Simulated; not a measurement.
# Lu2Sr2Cu2S6, r2SCAN: a self-consistent calculation at fixed positions

Program: an electronic-structure code (development build), plane waves with its own PAW datasets. The cell matches entry 2021612 of the Crystallography Open Database, at 1.003 times its volume per atom.

## Input

Lengths are in Å, energies in eV and positions fractional. Keys for the starting density, mixing and convergence are left out.

```yaml
crystal:
  lattice:
    - [3.914612, 0.0, 0.0]
    - [1.957306, -6.481113, 0.0]
    - [0.0, 0.0, -10.029751]
  atoms:
    - { symbol: Lu, position: [0.0, 0.0, 0.0] }
    - { symbol: Lu, position: [0.0, 0.0, 0.5] }
    - { symbol: Sr, position: [0.74784, 0.50432, 0.75] }
    - { symbol: Sr, position: [0.25216, 0.49568, 0.25] }
    - { symbol: Cu, position: [0.47066, 0.05868, 0.75] }
    - { symbol: Cu, position: [0.52934, 0.94132, 0.25] }
    - { symbol: S, position: [0.36458, 0.27084, 0.9363] }
    - { symbol: S, position: [0.63542, 0.72916, 0.4363] }
    - { symbol: S, position: [0.63542, 0.72916, 0.0637] }
    - { symbol: S, position: [0.36458, 0.27084, 0.5637] }
    - { symbol: S, position: [0.0758, 0.8484, 0.75] }
    - { symbol: S, position: [0.9242, 0.1516, 0.25] }
kpoints:
  mp_grid: { grid: [5, 3, 2], shift: [0.0, 0.0, 0.0] }
magnetization:
  spin_polarized: false
scf:
  occupations: { method: fermi_dirac }
  lower_state_search: "off"
hamiltonian:
  pseudopotentials: { kind: paw }
  xc: r2scan
basis:
  ecutwfc: 500
```

## Result

- Free energy: -55318.0854 eV per cell, -4609.8405 eV per atom (its zero depends on the PAW datasets)
- Energy extrapolated to zero smearing: -55318.0854 eV per cell
- Valence electrons: 144
- k-points at the start of the run: 16
- Spin: not polarised

Electrons near each atom are the smooth valence density's integral over a sphere (radii in Å: Lu 1.40, Sr 1.40, Cu 1.40, S 1.32). The spheres may overlap, only waves up to 11 Å⁻¹ are summed, and the values aren't ionic charges.

| Atom | Electrons |
|---|---|
| Lu 1 | 22.88 |
| Lu 2 | 22.88 |
| Sr 3 | 7.98 |
| Sr 4 | 7.98 |
| Cu 5 | 18.77 |
| Cu 6 | 18.77 |
| S 7 | 5.45 |
| S 8 | 5.45 |
| S 9 | 5.45 |
| S 10 | 5.45 |
| S 11 | 5.54 |
| S 12 | 5.54 |

Long-wave Fourier components of the smooth valence density, as its integral over the cell times exp(-iG·r), in electrons:

| h k l | d, Å | Re | Im |
|---|---|---|---|
| 0 1 0 | 6.481 | 65.4 | 0.00 |
| 0 1 1 | 5.444 | 11.7 | 0.00 |
| 0 1 -1 | 5.444 | -11.7 | 0.00 |
| 0 0 2 | 5.015 | -2.20 | 0.00 |
| 0 1 2 | 3.966 | 15.3 | 0.00 |
| 0 1 -2 | 3.966 | 15.3 | 0.00 |
| 1 0 0 | 3.747 | 3.75 | 0.00 |
| 1 1 0 | 3.747 | 3.75 | 0.00 |
| 1 0 1 | 3.510 | 1.95 | 0.00 |
| 1 0 -1 | 3.510 | -1.95 | 0.00 |
| 1 1 1 | 3.510 | -1.95 | 0.00 |
| 1 1 -1 | 3.510 | 1.95 | 0.00 |
| 0 2 0 | 3.241 | 54.4 | 0.00 |
| 0 2 1 | 3.084 | 13.9 | 0.00 |

This state isn't known to be the ground state.
